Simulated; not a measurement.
# SrSn2Ag2Co, HSE06: a self-consistent calculation at fixed positions

Program: an electronic-structure code (development build), plane waves with its own PAW datasets. The cell is a crystal's, with a point defect. It was generated, and needn't be a real material.

## Input

Lengths are in Å, energies in eV and positions fractional. Keys for the starting density, mixing and convergence are left out.

```yaml
crystal:
  lattice:
    - [0.097433, 4.663385, -0.068751]
    - [4.775721, 0.097433, -0.06991]
    - [2.524376, 2.466752, -6.1132]
  atoms:
    - { symbol: Sr, position: [0.995183, 0.998474, 0.002677] }
    - { symbol: Sn, position: [0.383959, 0.385014, 0.239519] }
    - { symbol: Sn, position: [0.626534, 0.621523, 0.759464] }
    - { symbol: Ag, position: [0.753201, 0.247548, 0.495107] }
    - { symbol: Ag, position: [0.25322, 0.754844, 0.498005] }
    - { symbol: Co, position: [0.818507, 0.827, 0.425993] }
kpoints:
  mp_grid: { grid: [3, 3, 2], shift: [0, 0, 0] }
magnetization:
  spin_polarized: false
scf:
  occupations: { method: fermi_dirac }
hamiltonian:
  pseudopotentials: { kind: paw }
  xc: hse06
basis:
  ecutwfc: 420
```

## Result

The hybrid ran on the mesh above. Its free energy and density were then corrected to a 4×4×3 mesh, by adding the change that a PBE run showed between the two meshes.

- Free energy: -35911.5205 eV per cell, -5985.2534 eV per atom (its zero depends on the PAW datasets)
- Valence electrons: 93
- k-points at the start of the run: 10
- Spin: not polarised

Electrons near each atom are the smooth valence density's integral over a sphere (radii in Å: Sr 1.40, Sn 1.40, Ag 1.40, Co 1.39). The spheres may overlap, only waves up to 11 Å⁻¹ are summed, and the values aren't ionic charges.

| Atom | Electrons |
|---|---|
| Sr 1 | 8.06 |
| Sn 2 | 12.23 |
| Sn 3 | 12.76 |
| Ag 4 | 18.35 |
| Ag 5 | 18.36 |
| Co 6 | 17.73 |

Long-wave Fourier components of the smooth valence density, as its integral over the cell times exp(-iG·r), in electrons:

| h k l | d, Å | Re | Im |
|---|---|---|---|
| 0 0 1 | 6.040 | -38.8 | -7.95 |
| 0 1 1 | 4.481 | -10.0 | -14.6 |
| 0 1 0 | 4.395 | -1.45 | 13.5 |
| 1 0 1 | 4.389 | -8.22 | -14.2 |
| 1 0 0 | 4.306 | -2.59 | 14.1 |
| 1 1 1 | 3.403 | 7.93 | -6.49 |
| 1 -1 0 | 3.268 | 8.95 | 0.93 |
| 0 1 2 | 3.121 | 11.1 | 11.5 |
| 1 0 2 | 3.090 | 8.60 | 11.0 |
| 0 1 -1 | 3.035 | 4.22 | -7.70 |
| 0 0 2 | 3.020 | 21.4 | 11.0 |
| 1 1 2 | 3.018 | 18.2 | 0.21 |
| 1 0 -1 | 3.005 | 4.88 | -8.16 |
| 1 1 0 | 2.915 | 22.5 | 9.33 |

This state isn't known to be the ground state.
